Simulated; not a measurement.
# Cu2O6Nb2P2, PBE +U: a self-consistent calculation at fixed positions

Program: an electronic-structure code (development build), plane waves with its own PAW datasets. The cell is a known structure type with other elements put in, at an estimated volume. It was generated, and needn't be a real material.

## Input

Lengths are in Å, energies in eV and positions fractional. Keys for the starting density, mixing and convergence are left out.

```yaml
crystal:
  lattice:
    - [3.74216189, 5.63910225, 0.0]
    - [-3.77647666, 5.63910225, 0.0]
    - [0.32503547, 0.43012122, 3.83867392]
  atoms:
    - { symbol: Cu, position: [0.6478, 0.8063, 0.2875], spin: 1.0 }
    - { symbol: Cu, position: [0.3522, 0.1937, 0.7125], spin: 1.0 }
    - { symbol: O, position: [0.3049, 0.4942, 0.7178] }
    - { symbol: O, position: [0.6951, 0.5058, 0.2822] }
    - { symbol: O, position: [0.396, 0.8862, 0.6806] }
    - { symbol: O, position: [0.604, 0.1138, 0.3194] }
    - { symbol: Nb, position: [0.1629, 0.7815, 0.7345], spin: -1.0 }
    - { symbol: Nb, position: [0.8371, 0.2185, 0.2655], spin: -1.0 }
    - { symbol: O, position: [0.079, 0.8547, 0.2483] }
    - { symbol: O, position: [0.921, 0.1453, 0.7517] }
    - { symbol: P, position: [0.848, 0.7577, 0.8282] }
    - { symbol: P, position: [0.152, 0.2423, 0.1718] }
kpoints:
  mp_grid: { grid: [3, 3, 5], shift: [0.5, 0.0, 0.5] }
magnetization:
  spin_polarized: true
scf:
  occupations: { method: fermi_dirac, width: 0.0399 }
hamiltonian:
  pseudopotentials: { kind: paw }
  xc: pbe
  hubbard:
    projectors: atomic
    sites:
      - { species: Cu, l: d, u_eff: 5.21 }
      - { species: Nb, l: d, u_eff: 2.79 }
basis:
  ecutwfc: 420
```

## Result

- Free energy: -27258.4722 eV per cell, -2271.5393 eV per atom (its zero depends on the PAW datasets)
- Energy extrapolated to zero smearing: -27258.4555 eV per cell
- Valence electrons: 110
- k-points at the start of the run: 23 (the crystal's symmetry wasn't imposed)
- Spin: collinear
- Total spin moment of the cell: about 0.0 μB

Electrons near each atom are the smooth valence density's integral over a sphere (radii in Å: Cu 1.40, O 0.95, Nb 1.40, P 1.39). The spheres may overlap, only waves up to 11 Å⁻¹ are summed, and the values aren't ionic charges. The spin moments are the program's own, from other spheres that don't overlap.

| Atom | Electrons | Spin moment, μB |
|---|---|---|
| Cu 1 | 19.12 | -0.07 |
| Cu 2 | 19.12 | 0.07 |
| O 3 | 5.69 | -0.05 |
| O 4 | 5.69 | 0.05 |
| O 5 | 5.65 | -0.01 |
| O 6 | 5.65 | 0.00 |
| Nb 7 | 12.29 | -0.01 |
| Nb 8 | 12.29 | 0.01 |
| O 9 | 5.71 | -0.01 |
| O 10 | 5.71 | 0.01 |
| P 11 | 4.84 | -0.25 |
| P 12 | 4.84 | 0.25 |

Long-wave Fourier components of the smooth valence density, as its integral over the cell times exp(-iG·r), in electrons:

| h k l | d, Å | Re | Im |
|---|---|---|---|
| 0 1 0 | 6.264 | 20.9 | 0.00 |
| 1 0 0 | 6.193 | -8.23 | 0.00 |
| 1 1 0 | 5.604 | -8.37 | 0.00 |
| 0 0 1 | 3.839 | -12.6 | 0.00 |
| 1 -1 0 | 3.746 | 4.91 | 0.00 |
| 1 0 1 | 3.474 | 52.1 | 0.00 |
| 1 2 0 | 3.360 | -2.94 | 0.00 |
| 1 1 1 | 3.345 | -8.37 | 0.00 |
| 2 1 0 | 3.327 | 44.5 | 0.00 |
| 0 1 -1 | 3.286 | -15.1 | 0.00 |
| 0 1 1 | 3.261 | 7.99 | 0.00 |
| 0 2 0 | 3.132 | -31.1 | 0.00 |
| 2 0 0 | 3.096 | -15.4 | 0.00 |
| 1 0 -1 | 3.086 | -32.9 | 0.00 |

This state isn't known to be the ground state.
